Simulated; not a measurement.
# Ba2Ti2O6, r2SCAN: a self-consistent calculation at fixed positions

Program: an electronic-structure code (development build), plane waves with its own PAW datasets. The cell matches entry 1559964 of the Crystallography Open Database, at 1.006 times its volume per atom.

## Input

Lengths are in Å, energies in eV and positions fractional. Keys for the starting density, mixing and convergence are left out.

```yaml
crystal:
  lattice:
    - [3.99836522, 0.0, 4.03097954]
    - [0.0, 3.99836522, 0.0]
    - [3.99836522, 0.0, -4.03097954]
  atoms:
    - { symbol: Ba, position: [0.0, 0.0, 0.0] }
    - { symbol: Ba, position: [0.5, 0.0, 0.5] }
    - { symbol: Ti, position: [0.011, 0.5, 0.489] }
    - { symbol: Ti, position: [0.511, 0.5, 0.989] }
    - { symbol: O, position: [0.2395, 0.5, 0.2605] }
    - { symbol: O, position: [0.7395, 0.5, 0.7605] }
    - { symbol: O, position: [0.494, 0.0, 0.006] }
    - { symbol: O, position: [0.994, 0.0, 0.506] }
    - { symbol: O, position: [0.244, 0.5, 0.756] }
    - { symbol: O, position: [0.744, 0.5, 0.256] }
kpoints:
  mp_grid: { grid: [3, 5, 3], shift: [0.0, 0.0, 0.0] }
magnetization:
  spin_polarized: true
scf:
  occupations: { method: fermi_dirac }
hamiltonian:
  pseudopotentials: { kind: paw }
  xc: r2scan
basis:
  ecutwfc: 500
```

## Result

- Free energy: -20367.6295 eV per cell, -2036.7629 eV per atom (its zero depends on the PAW datasets)
- Energy extrapolated to zero smearing: -20367.6295 eV per cell
- Valence electrons: 80
- k-points at the start of the run: 12
- Spin: collinear, with every site's spin moment under 0.01 μB

Electrons near each atom are the smooth valence density's integral over a sphere (radii in Å: Ba 1.40, Ti 1.40, O 0.95). The spheres may overlap, only waves up to 11 Å⁻¹ are summed, and the values aren't ionic charges.

| Atom | Electrons |
|---|---|
| Ba 1 | 7.44 |
| Ba 2 | 7.44 |
| Ti 3 | 11.74 |
| Ti 4 | 11.74 |
| O 5 | 5.75 |
| O 6 | 5.75 |
| O 7 | 5.74 |
| O 8 | 5.74 |
| O 9 | 5.74 |
| O 10 | 5.74 |

Long-wave Fourier components of the smooth valence density, as its integral over the cell times exp(-iG·r), in electrons:

| h k l | d, Å | Re | Im |
|---|---|---|---|
| 1 0 -1 | 4.031 | -17.0 | 2.23 |
| 1 0 1 | 3.998 | -17.0 | 0.00 |
| 0 1 0 | 3.998 | -17.0 | 0.00 |
| 0 0 2 | 2.839 | 11.0 | 3.10 |
| 1 1 -1 | 2.839 | 11.0 | -3.10 |
| 1 -1 -1 | 2.839 | 11.0 | -3.10 |
| 2 0 0 | 2.839 | 11.0 | -3.10 |
| 1 1 1 | 2.827 | 10.9 | 0.00 |
| 1 -1 1 | 2.827 | 10.9 | 0.00 |
| 0 1 2 | 2.315 | 14.3 | -3.69 |
| 0 1 -2 | 2.315 | 14.3 | 3.69 |
| 2 1 0 | 2.315 | 14.3 | 3.69 |
| 2 -1 0 | 2.315 | 14.3 | 3.69 |
| 2 0 -2 | 2.015 | 29.3 | 0.92 |

This state isn't known to be the ground state.
